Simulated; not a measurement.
# Tm4Pb2Pd4, a composed functional: a self-consistent calculation at fixed positions

Program: an electronic-structure code (development build), plane waves with its own PAW datasets. The cell is strained, with displaced atoms. It was generated, and needn't be a real material.

## Input

Lengths are in Å, energies in eV and positions fractional. Keys for the starting density, mixing and convergence are left out.

```yaml
crystal:
  lattice:
    - [7.924485, -0.031617, 0.077595]
    - [-0.031617, 7.734454, -0.098488]
    - [0.036167, -0.045906, 3.578552]
  atoms:
    - { symbol: Tm, position: [0.158987, 0.6705, 0.491956] }
    - { symbol: Tm, position: [0.356383, 0.179924, 0.511838] }
    - { symbol: Tm, position: [0.822802, 0.341439, 0.52727] }
    - { symbol: Tm, position: [0.662783, 0.815352, 0.501359] }
    - { symbol: Pb, position: [0.014649, 0.016426, 0.992904] }
    - { symbol: Pb, position: [0.502694, 0.503134, 0.02249] }
    - { symbol: Pd, position: [0.368952, 0.853455, 0.038774] }
    - { symbol: Pd, position: [0.13431, 0.39471, 0.984856] }
    - { symbol: Pd, position: [0.61887, 0.164652, 0.975671] }
    - { symbol: Pd, position: [0.854925, 0.610866, 0.998375] }
kpoints:
  mp_grid: { grid: [3, 3, 5], shift: [0.0, 0.5, 0.0] }
magnetization:
  spin_polarized: false
scf:
  occupations: { method: fermi_dirac, width: 0.013 }
  lower_state_search: "off"
hamiltonian:
  pseudopotentials: { kind: paw }
  xc:
    exchange: { pbe: { weight: 1.0, kappa: 0.969, mu: 0.1972 } }
    correlation: lyp
basis:
  ecutwfc: 420
```

## Result

- Free energy: -103040.6121 eV per cell, -10304.0612 eV per atom (its zero depends on the PAW datasets)
- Energy extrapolated to zero smearing: -103040.5798 eV per cell
- Valence electrons: 192
- k-points at the start of the run: 23
- Spin: not polarised

Electrons near each atom are the smooth valence density's integral over a sphere (radii in Å: Tm 1.40, Pb 1.40, Pd 1.40). The spheres may overlap, only waves up to 11 Å⁻¹ are summed, and the values aren't ionic charges.

| Atom | Electrons |
|---|---|
| Tm 1 | 21.02 |
| Tm 2 | 21.00 |
| Tm 3 | 21.07 |
| Tm 4 | 20.97 |
| Pb 5 | 12.05 |
| Pb 6 | 12.21 |
| Pd 7 | 17.37 |
| Pd 8 | 17.40 |
| Pd 9 | 17.46 |
| Pd 10 | 17.47 |

Long-wave Fourier components of the smooth valence density, as its integral over the cell times exp(-iG·r), in electrons:

| h k l | d, Å | Re | Im |
|---|---|---|---|
| 1 0 0 | 7.923 | -5.74 | 1.55 |
| 0 1 0 | 7.732 | -11.7 | -0.57 |
| 1 -1 0 | 5.555 | -28.0 | -8.16 |
| 1 1 0 | 5.513 | -21.9 | -1.06 |
| 2 0 0 | 3.962 | -17.2 | -3.03 |
| 0 2 0 | 3.866 | -26.6 | -0.72 |
| 0 0 1 | 3.577 | 1.06 | 2.88 |
| 2 -1 0 | 3.537 | -8.66 | 6.21 |
| 2 1 0 | 3.515 | 24.1 | -2.97 |
| 1 -2 0 | 3.485 | 25.7 | -2.52 |
| 1 2 0 | 3.464 | 4.20 | -3.01 |
| 1 0 1 | 3.285 | -3.71 | 0.56 |
| 0 1 -1 | 3.279 | -11.4 | -1.40 |
| 1 0 -1 | 3.236 | 6.40 | -5.40 |

This state isn't known to be the ground state.
